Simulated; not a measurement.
# Mg4Ni8, r2SCAN: a self-consistent calculation at fixed positions

Program: an electronic-structure code (development build), plane waves with its own PAW datasets. The cell is a known structure type with other elements put in, at an estimated volume. It was generated, and needn't be a real material.

## Input

Lengths are in Å, energies in eV and positions fractional. Keys for the starting density, mixing and convergence are left out.

```yaml
crystal:
  lattice:
    - [4.641265, 0.0, 0.0]
    - [-2.320632, 4.019454, 0.0]
    - [0.0, 0.0, 7.713162]
  atoms:
    - { symbol: Mg, position: [0.33333, 0.66667, 0.56934] }
    - { symbol: Mg, position: [0.66666, 0.33333, 0.06934] }
    - { symbol: Mg, position: [0.33333, 0.66667, 0.93066] }
    - { symbol: Mg, position: [0.66667, 0.33334, 0.43066] }
    - { symbol: Ni, position: [0.0, 0.0, 0.5] }
    - { symbol: Ni, position: [0.0, 0.0, 0.0] }
    - { symbol: Ni, position: [0.17084, 0.34169, 0.25] }
    - { symbol: Ni, position: [0.82915, 0.17084, 0.75] }
    - { symbol: Ni, position: [0.65831, 0.82915, 0.25] }
    - { symbol: Ni, position: [0.82916, 0.65831, 0.75] }
    - { symbol: Ni, position: [0.17085, 0.82916, 0.25] }
    - { symbol: Ni, position: [0.34169, 0.17085, 0.75] }
kpoints:
  mp_grid: { grid: [5, 5, 3], shift: [0.0, 0.0, 0.0] }
magnetization:
  spin_polarized: false
scf:
  occupations: { method: gaussian, width: 0.012 }
  lower_state_search: "off"
hamiltonian:
  pseudopotentials: { kind: paw }
  xc: r2scan
basis:
  ecutwfc: 500
```

## Result

- Free energy: -54469.4704 eV per cell, -4539.1225 eV per atom (its zero depends on the PAW datasets)
- Energy extrapolated to zero smearing: -54469.4693 eV per cell
- Valence electrons: 184
- k-points at the start of the run: 10
- Spin: not polarised

Electrons near each atom are the smooth valence density's integral over a sphere (radii in Å: Mg 1.40, Ni 1.38). The spheres may overlap, only waves up to 11 Å⁻¹ are summed, and the values aren't ionic charges.

| Atom | Electrons |
|---|---|
| Mg 1 | 9.29 |
| Mg 2 | 9.29 |
| Mg 3 | 9.29 |
| Mg 4 | 9.29 |
| Ni 5 | 18.02 |
| Ni 6 | 18.02 |
| Ni 7 | 18.10 |
| Ni 8 | 18.10 |
| Ni 9 | 18.10 |
| Ni 10 | 18.10 |
| Ni 11 | 18.10 |
| Ni 12 | 18.10 |

Long-wave Fourier components of the smooth valence density, as its integral over the cell times exp(-iG·r), in electrons:

| h k l | d, Å | Re | Im |
|---|---|---|---|
| 0 1 0 | 4.019 | 27.1 | 0.00 |
| 1 0 0 | 4.019 | 27.1 | 0.00 |
| 1 -1 0 | 4.019 | 27.1 | 0.00 |
| 0 0 2 | 3.857 | -40.0 | 0.00 |
| 0 1 1 | 3.564 | 15.8 | 0.00 |
| 0 1 -1 | 3.564 | -15.8 | 0.00 |
| 1 0 1 | 3.564 | -15.8 | 0.00 |
| 1 0 -1 | 3.564 | 15.8 | 0.00 |
| 1 -1 1 | 3.564 | 15.8 | 0.00 |
| 1 -1 -1 | 3.564 | -15.8 | 0.00 |
| 0 1 2 | 2.783 | 6.69 | 0.00 |
| 0 1 -2 | 2.783 | 6.69 | 0.00 |
| 1 0 2 | 2.783 | 6.69 | 0.00 |
| 1 0 -2 | 2.783 | 6.69 | 0.00 |

This state isn't known to be the ground state.
